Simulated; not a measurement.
# Sn6Gd2, r2SCAN +U: a self-consistent calculation at fixed positions

Program: an electronic-structure code (development build), plane waves with its own PAW datasets. The cell matches entry 1522913 of the Crystallography Open Database, at 1.028 times its volume per atom.

## Input

Lengths are in Å, energies in eV and positions fractional. Keys for the starting density, mixing and convergence are left out.

```yaml
crystal:
  lattice:
    - [-4.39504524, 0.0, 0.0]
    - [0.0, -2.22209539, 11.12283905]
    - [0.0, 2.22209539, 11.12283905]
  atoms:
    - { symbol: Sn, position: [0.5, 0.905, 0.905] }
    - { symbol: Sn, position: [0.0, 0.265, 0.265] }
    - { symbol: Gd, position: [0.5, 0.775, 0.775] }
    - { symbol: Sn, position: [0.5, 0.155, 0.155] }
    - { symbol: Gd, position: [0.0, 0.0, 0.0] }
    - { symbol: Sn, position: [0.0, 0.632, 0.632] }
    - { symbol: Sn, position: [0.5, 0.54, 0.54] }
    - { symbol: Sn, position: [0.0, 0.394, 0.394] }
kpoints:
  mp_grid: { grid: [4, 4, 4], shift: [0.5, 0.5, 0.5] }
magnetization:
  spin_polarized: true
scf:
  occupations: { method: fermi_dirac }
hamiltonian:
  pseudopotentials: { kind: paw }
  xc: r2scan
  hubbard:
    projectors: all-electron-ortho-atomic
    sites: [{ species: Gd, l: f, u_eff: 6.24 }]
basis:
  ecutwfc: 500
```

## Result

- Free energy: -54925.8773 eV per cell, -6865.7347 eV per atom (its zero depends on the PAW datasets)
- Energy extrapolated to zero smearing: -54925.8102 eV per cell
- Valence electrons: 120
- k-points at the start of the run: 12
- Spin: collinear
- Total spin moment of the cell: about 14.8 μB

Electrons near each atom are the smooth valence density's integral over a sphere (radii in Å: Sn 1.40, Gd 1.40). The spheres may overlap, only waves up to 11 Å⁻¹ are summed, and the values aren't ionic charges. The spin moments are the program's own, from other spheres that don't overlap.

| Atom | Electrons | Spin moment, μB |
|---|---|---|
| Sn 1 | 12.38 | 0.03 |
| Sn 2 | 12.39 | -0.01 |
| Gd 3 | 15.69 | 7.14 |
| Sn 4 | 12.17 | -0.01 |
| Gd 5 | 15.72 | 7.21 |
| Sn 6 | 12.22 | 0.00 |
| Sn 7 | 12.28 | 0.02 |
| Sn 8 | 12.23 | -0.02 |

Long-wave Fourier components of the smooth valence density, as the integral over the cell of the density times exp(-iG·r), in electrons:

| h k l | d, Å | Re | Im |
|---|---|---|---|
| 0 1 1 | 11.123 | 1.41 | 1.08 |
| 0 2 2 | 5.561 | 5.22 | 0.49 |
| 1 0 0 | 4.395 | 0.04 | 0.00 |
| 0 0 1 | 4.358 | 3.55 | 3.77 |
| 0 1 0 | 4.358 | 3.55 | 3.77 |
| 1 1 1 | 4.088 | 7.59 | 2.54 |
| 1 -1 -1 | 4.088 | 7.59 | -2.54 |
| 0 1 2 | 3.812 | 2.49 | 9.61 |
| 0 2 1 | 3.812 | 2.49 | 9.61 |
| 0 3 3 | 3.708 | -6.30 | 7.51 |
| 1 2 2 | 3.448 | 2.05 | 4.49 |
| 1 -2 -2 | 3.448 | 2.05 | -4.49 |
| 0 2 3 | 3.144 | 17.6 | 12.2 |
| 0 3 2 | 3.144 | 17.6 | 12.2 |

This state isn't known to be the ground state.
